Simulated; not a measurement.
# O6Si4Sn, PBE with spin-orbit coupling: a self-consistent calculation at fixed positions

Program: an electronic-structure code (development build), plane waves with its own PAW datasets. The cell is a crystal's, with a point defect. It was generated, and needn't be a real material.

## Input

Lengths are in Å, energies in eV and positions fractional. Keys for the starting density, mixing and convergence are left out.

```yaml
crystal:
  lattice:
    - [2.84089, 4.917019, 0.012113]
    - [3.025691, -5.02627, 0.074012]
    - [-0.077088, 0.032754, -5.169103]
  atoms:
    - { symbol: O, position: [0.234376, 0.242675, 0.465701] }
    - { symbol: O, position: [0.749981, 0.750126, 0.016124] }
    - { symbol: O, position: [0.642111, 0.103732, 0.419332] }
    - { symbol: O, position: [0.36913, 0.924646, 0.965121] }
    - { symbol: O, position: [0.913194, 0.319914, 0.868004] }
    - { symbol: O, position: [0.052827, 0.683749, 0.443985] }
    - { symbol: Si, position: [0.334876, 0.972986, 0.544044] }
    - { symbol: Si, position: [0.670939, 0.962323, 0.064349] }
    - { symbol: Si, position: [0.97372, 0.658207, 0.05786] }
    - { symbol: Si, position: [0.015902, 0.350832, 0.531585] }
    - { symbol: Sn, position: [0.308647, 0.272699, 0.034098] }
kpoints:
  mp_grid: { grid: [4, 4, 4], shift: [0.5, 0.5, 0.0] }
magnetization:
  noncollinear: true
  spin_orbit: true
scf:
  occupations: { method: fermi_dirac }
hamiltonian:
  pseudopotentials: { kind: paw_fr }
  xc: pbe
basis:
  ecutwfc: 420
```

## Result

- Free energy: -11968.6720 eV per cell, -1088.0611 eV per atom (its zero depends on the PAW datasets)
- Energy extrapolated to zero smearing: -11968.6114 eV per cell
- Valence electrons: 66
- k-points at the start of the run: 32
- Spin: spinor wavefunctions, with every site's spin moment under 0.01 μB

Electrons near each atom are the smooth valence density's integral over a sphere (radii in Å: O 0.95, Si 1.40, Sn 1.40). The spheres may overlap, only waves up to 11 Å⁻¹ are summed, and the values aren't ionic charges.

| Atom | Electrons |
|---|---|
| O 1 | 5.77 |
| O 2 | 6.03 |
| O 3 | 5.80 |
| O 4 | 5.78 |
| O 5 | 5.68 |
| O 6 | 5.76 |
| Si 7 | 4.70 |
| Si 8 | 5.44 |
| Si 9 | 4.35 |
| Si 10 | 4.63 |
| Sn 11 | 12.22 |

Long-wave Fourier components of the smooth valence density, as its integral over the cell times exp(-iG·r), in electrons:

| h k l | d, Å | Re | Im |
|---|---|---|---|
| 0 0 1 | 5.167 | 10.1 | -4.07 |
| 0 1 0 | 5.132 | 5.22 | -10.9 |
| 1 0 0 | 4.969 | 1.63 | -8.84 |
| 1 -1 0 | 4.969 | -1.08 | -3.42 |
| 0 1 -1 | 3.700 | -1.34 | 2.14 |
| 1 0 -1 | 3.616 | -4.64 | -2.26 |
| 1 -1 1 | 3.603 | 7.33 | -3.86 |
| 0 1 1 | 3.585 | 0.85 | -0.96 |
| 1 -1 -1 | 3.561 | 12.0 | 4.22 |
| 1 0 1 | 3.548 | -6.82 | 2.82 |
| 1 1 0 | 2.931 | -19.0 | 3.34 |
| 1 -2 0 | 2.931 | -11.7 | 6.68 |
| 2 -1 0 | 2.839 | -9.68 | -7.85 |
| 0 0 2 | 2.584 | 24.3 | 8.17 |

This state isn't known to be the ground state.
